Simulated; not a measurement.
# SnZnF6, Hartree-Fock: a self-consistent calculation at fixed positions

Program: an electronic-structure code (development build), plane waves with its own PAW datasets. The cell is a known structure type with other elements put in, at an estimated volume. It was generated, and needn't be a real material.

## Input

Lengths are in Å, energies in eV and positions fractional. Keys for the starting density, mixing and convergence are left out.

```yaml
crystal:
  lattice:
    - [2.689525, 4.658387, 0.0]
    - [-2.689525, 4.658387, 0.0]
    - [0.0, -3.105591, 4.685043]
  atoms:
    - { symbol: Sn, position: [0.0, 0.0, 0.0] }
    - { symbol: Zn, position: [0.5, 0.5, 0.5] }
    - { symbol: F, position: [0.421, 0.809, 0.249] }
    - { symbol: F, position: [0.019, 0.421, 0.249] }
    - { symbol: F, position: [0.809, 0.019, 0.249] }
    - { symbol: F, position: [0.579, 0.191, 0.751] }
    - { symbol: F, position: [0.981, 0.579, 0.751] }
    - { symbol: F, position: [0.191, 0.981, 0.751] }
kpoints:
  mp_grid: { grid: [3, 3, 2], shift: [0, 0, 0] }
magnetization:
  spin_polarized: false
scf:
  occupations: { method: methfessel_paxton, width: 0.0679 }
hamiltonian:
  pseudopotentials: { kind: paw }
  xc: hf
basis:
  ecutwfc: 420
```

## Result

The hybrid ran on the mesh above. Its free energy and density were then corrected to a 4×4×4 mesh, by adding the change that a PBE run showed between the two meshes.

- Free energy: -14045.2398 eV per cell, -1755.6550 eV per atom (its zero depends on the PAW datasets)
- Valence electrons: 68
- k-points at the start of the run: 10
- Spin: not polarised

Electrons near each atom are the smooth valence density's integral over a sphere (radii in Å: Sn 1.40, Zn 1.40, F 0.96). The spheres may overlap, only waves up to 11 Å⁻¹ are summed, and the values aren't ionic charges.

| Atom | Electrons |
|---|---|
| Sn 1 | 12.22 |
| Zn 2 | 10.18 |
| F 3 | 6.81 |
| F 4 | 6.81 |
| F 5 | 6.81 |
| F 6 | 6.81 |
| F 7 | 6.81 |
| F 8 | 6.81 |

Long-wave Fourier components of the smooth valence density, as its integral over the cell times exp(-iG·r), in electrons:

| h k l | d, Å | Re | Im |
|---|---|---|---|
| 0 0 1 | 4.685 | 0.85 | 0.00 |
| 0 1 0 | 4.422 | 6.64 | 0.00 |
| 1 0 0 | 4.422 | 6.64 | 0.00 |
| 1 1 -1 | 4.422 | 6.64 | 0.00 |
| 0 1 -1 | 3.883 | 14.3 | 0.00 |
| 1 0 -1 | 3.883 | 14.3 | 0.00 |
| 1 1 0 | 3.883 | 14.3 | 0.00 |
| 0 1 1 | 2.805 | 19.2 | 0.00 |
| 1 0 1 | 2.805 | 19.2 | 0.00 |
| 1 1 -2 | 2.805 | 19.2 | 0.00 |
| 1 2 -1 | 2.689 | 1.26 | 0.00 |
| 2 1 -1 | 2.689 | 1.26 | 0.00 |
| 1 -1 0 | 2.689 | 1.26 | 0.00 |
| 0 1 -2 | 2.407 | -5.57 | 0.00 |

This state isn't known to be the ground state.
